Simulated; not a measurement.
# BrNC7H4, r2SCAN: a self-consistent calculation at fixed positions

Program: an electronic-structure code (development build), plane waves with its own PAW datasets. The cell is a crystal's, with a point defect. It was generated, and needn't be a real material.

## Input

Lengths are in Å, energies in eV and positions fractional. Keys for the starting density, mixing and convergence are left out.

```yaml
crystal:
  lattice:
    - [4.775142, 4.310454, -0.001181]
    - [4.775716, -4.311089, -0.000457]
    - [0.087971, 0.000338, -4.092623]
  atoms:
    - { symbol: Br, position: [0.100021, 0.103223, 0.584555] }
    - { symbol: "N", position: [0.429622, 0.422081, 0.774875] }
    - { symbol: C, position: [0.671306, 0.669881, 0.066347] }
    - { symbol: C, position: [0.594902, 0.872627, 0.149357] }
    - { symbol: C, position: [0.87971, 0.588809, 0.143022] }
    - { symbol: H, position: [0.456257, 0.924943, 0.065904] }
    - { symbol: H, position: [0.924318, 0.448112, 0.05624] }
    - { symbol: C, position: [0.715057, 0.004326, 0.303249] }
    - { symbol: C, position: [0.002146, 0.717956, 0.29506] }
    - { symbol: H, position: [0.65506, 0.165108, 0.357975] }
    - { symbol: C, position: [0.158956, 0.65947, 0.362034] }
    - { symbol: H, position: [0.924103, 0.920249, 0.376241] }
    - { symbol: C, position: [0.528911, 0.538286, 0.910117] }
kpoints:
  mp_grid: { grid: [3, 3, 5], shift: [0.5, 0.5, 0.5] }
magnetization:
  spin_polarized: false
scf:
  occupations: { method: fermi_dirac, width: 0.021 }
  lower_state_search: "off"
hamiltonian:
  pseudopotentials: { kind: paw }
  xc: r2scan
total_charge: -1
basis:
  ecutwfc: 500
```

## Result

- Free energy: -4988.6515 eV per cell, -383.7424 eV per atom (its zero depends on the PAW datasets)
- Energy extrapolated to zero smearing: -4988.6440 eV per cell
- Valence electrons: 45
- k-points at the start of the run: 23
- Spin: not polarised

Electrons near each atom are the smooth valence density's integral over a sphere (radii in Å: Br 1.40, N 1.02, C 1.06, H 0.66). The spheres may overlap, only waves up to 11 Å⁻¹ are summed, and the values aren't ionic charges.

| Atom | Electrons |
|---|---|
| Br 1 | 6.11 |
| N 2 | 5.22 |
| C 3 | 4.76 |
| C 4 | 4.88 |
| C 5 | 4.77 |
| H 6 | 1.01 |
| H 7 | 1.01 |
| C 8 | 4.26 |
| C 9 | 5.32 |
| H 10 | 0.86 |
| C 11 | 4.54 |
| H 12 | 0.68 |
| C 13 | 4.82 |

Long-wave Fourier components of the smooth valence density, as its integral over the cell times exp(-iG·r), in electrons:

| h k l | d, Å | Re | Im |
|---|---|---|---|
| 0 1 0 | 6.399 | -2.93 | 8.70 |
| 1 0 0 | 6.399 | 0.04 | 4.23 |
| 1 1 0 | 4.774 | -1.35 | 3.07 |
| 1 -1 0 | 4.311 | 7.50 | 0.18 |
| 0 0 1 | 4.093 | 2.08 | -7.73 |
| 1 0 1 | 3.471 | -0.74 | 0.87 |
| 0 1 1 | 3.471 | 3.21 | 0.35 |
| 0 1 -1 | 3.425 | -16.9 | 8.07 |
| 1 0 -1 | 3.425 | -15.2 | 11.8 |
| 0 2 0 | 3.200 | 4.78 | -5.67 |
| 2 0 0 | 3.199 | 5.38 | -5.71 |
| 1 1 1 | 3.141 | -0.07 | 3.26 |
| 1 1 -1 | 3.075 | -8.61 | -12.5 |
| 1 2 0 | 2.986 | -4.23 | -5.86 |

This state isn't known to be the ground state.
